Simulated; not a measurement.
# Au3Bi, a composed functional: a self-consistent calculation at fixed positions

Program: an electronic-structure code (development build), plane waves with its own PAW datasets. The cell is a known structure type with other elements put in, at an estimated volume. It was generated, and needn't be a real material.

## Input

Lengths are in Å, energies in eV and positions fractional. Keys for the starting density, mixing and convergence are left out.

```yaml
crystal:
  lattice:
    - [4.369638, 0.0, 0.0]
    - [0.0, 4.369638, 0.0]
    - [0.0, 0.0, 4.369638]
  atoms:
    - { symbol: Au, position: [0.0, 0.5, 0.5] }
    - { symbol: Au, position: [0.5, 0.0, 0.5] }
    - { symbol: Au, position: [0.5, 0.5, 0.0] }
    - { symbol: Bi, position: [0.0, 0.0, 0.0] }
kpoints:
  mp_grid: { grid: [3, 3, 3], shift: [0, 0, 0] }
magnetization:
  spin_polarized: false
scf:
  occupations: { method: fermi_dirac }
hamiltonian:
  pseudopotentials: { kind: paw }
  xc:
    exchange: pbe
    correlation: pbe
    exx: { coeff: 0.246, omega: 0.167 }
basis:
  ecutwfc: 420
```

## Result

The hybrid ran on the mesh above. Its free energy and density were then corrected to a 4×4×4 mesh, by adding the change that a PBE run showed between the two meshes.

- Free energy: -51856.4508 eV per cell, -12964.1127 eV per atom (its zero depends on the PAW datasets)
- Valence electrons: 72
- k-points at the start of the run: 4
- Spin: not polarised

Electrons near each atom are the smooth valence density's integral over a sphere (radii in Å: Au 1.40, Bi 1.40). The spheres may overlap, only waves up to 11 Å⁻¹ are summed, and the values aren't ionic charges.

| Atom | Electrons |
|---|---|
| Au 1 | 17.77 |
| Au 2 | 17.77 |
| Au 3 | 17.77 |
| Bi 4 | 12.72 |

Long-wave Fourier components of the smooth valence density, as its integral over the cell times exp(-iG·r), in electrons:

| h k l | d, Å | Re | Im |
|---|---|---|---|
| 0 0 1 | 4.370 | -4.34 | 0.00 |
| 0 1 0 | 4.370 | -4.34 | 0.00 |
| 1 0 0 | 4.370 | -4.34 | 0.00 |
| 0 1 1 | 3.090 | -3.92 | 0.00 |
| 0 1 -1 | 3.090 | -3.92 | 0.00 |
| 1 0 1 | 3.090 | -3.92 | 0.00 |
| 1 0 -1 | 3.090 | -3.92 | 0.00 |
| 1 1 0 | 3.090 | -3.92 | 0.00 |
| 1 -1 0 | 3.090 | -3.92 | 0.00 |
| 1 1 1 | 2.523 | 35.8 | 0.00 |
| 1 1 -1 | 2.523 | 35.8 | 0.00 |
| 1 -1 1 | 2.523 | 35.8 | 0.00 |
| 1 -1 -1 | 2.523 | 35.8 | 0.00 |
| 0 0 2 | 2.185 | 29.6 | 0.00 |

This state isn't known to be the ground state.
